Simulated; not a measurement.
# Ba2Ti2O6, PBE +U: a self-consistent calculation at fixed positions

Program: an electronic-structure code (development build), plane waves with its own PAW datasets. The cell matches entry 2100859 of the Crystallography Open Database, at 1.004 times its volume per atom.

## Input

Lengths are in Å, energies in eV and positions fractional. Keys for the starting density, mixing and convergence are left out.

```yaml
crystal:
  lattice:
    - [4.00581997, 4.00581997, 0.0]
    - [4.00581997, -4.00581997, 0.0]
    - [0.0, 0.0, 4.02404737]
  atoms:
    - { symbol: Ba, position: [0.0, 0.0, 0.0] }
    - { symbol: Ba, position: [0.5, 0.5, 0.0] }
    - { symbol: Ti, position: [0.0, 0.5, 0.49] }
    - { symbol: Ti, position: [0.5, 0.0, 0.49] }
    - { symbol: O, position: [0.0, 0.5, 0.019] }
    - { symbol: O, position: [0.5, 0.0, 0.019] }
    - { symbol: O, position: [0.25, 0.25, 0.517] }
    - { symbol: O, position: [0.75, 0.75, 0.517] }
    - { symbol: O, position: [0.25, 0.75, 0.517] }
    - { symbol: O, position: [0.75, 0.25, 0.517] }
kpoints:
  mp_grid: { grid: [3, 3, 5], shift: [0.5, 0.5, 0.5] }
magnetization:
  spin_polarized: true
scf:
  occupations: { method: fermi_dirac }
hamiltonian:
  pseudopotentials: { kind: paw }
  xc: pbe
  hubbard:
    projectors: all-electron-ortho-atomic
    sites: [{ species: Ti, l: d, u_eff: 1.91 }]
basis:
  ecutwfc: 420
```

## Result

- Free energy: -20315.7920 eV per cell, -2031.5792 eV per atom (its zero depends on the PAW datasets)
- Energy extrapolated to zero smearing: -20315.7920 eV per cell
- Valence electrons: 80
- k-points at the start of the run: 9
- Spin: collinear, with every site's spin moment under 0.01 μB

Electrons near each atom are the smooth valence density's integral over a sphere (radii in Å: Ba 1.40, Ti 1.40, O 0.95). The spheres may overlap, only waves up to 11 Å⁻¹ are summed, and the values aren't ionic charges.

| Atom | Electrons |
|---|---|
| Ba 1 | 7.45 |
| Ba 2 | 7.45 |
| Ti 3 | 11.66 |
| Ti 4 | 11.66 |
| O 5 | 5.72 |
| O 6 | 5.72 |
| O 7 | 5.71 |
| O 8 | 5.71 |
| O 9 | 5.71 |
| O 10 | 5.71 |

Long-wave Fourier components of the smooth valence density, as its integral over the cell times exp(-iG·r), in electrons:

| h k l | d, Å | Re | Im |
|---|---|---|---|
| 0 0 1 | 4.024 | -16.9 | -0.14 |
| 1 1 0 | 4.006 | -17.0 | 0.00 |
| 1 -1 0 | 4.006 | -17.0 | 0.00 |
| 1 1 1 | 2.839 | 11.1 | 1.94 |
| 1 1 -1 | 2.839 | 11.1 | -1.94 |
| 1 -1 1 | 2.839 | 11.1 | 1.94 |
| 1 -1 -1 | 2.839 | 11.1 | -1.94 |
| 0 2 0 | 2.833 | 11.0 | 0.00 |
| 2 0 0 | 2.833 | 11.0 | 0.00 |
| 0 2 1 | 2.316 | 14.1 | -3.18 |
| 0 2 -1 | 2.316 | 14.1 | 3.18 |
| 2 0 1 | 2.316 | 14.1 | -3.18 |
| 2 0 -1 | 2.316 | 14.1 | 3.18 |
| 0 0 2 | 2.012 | 29.4 | -2.91 |

This state isn't known to be the ground state.
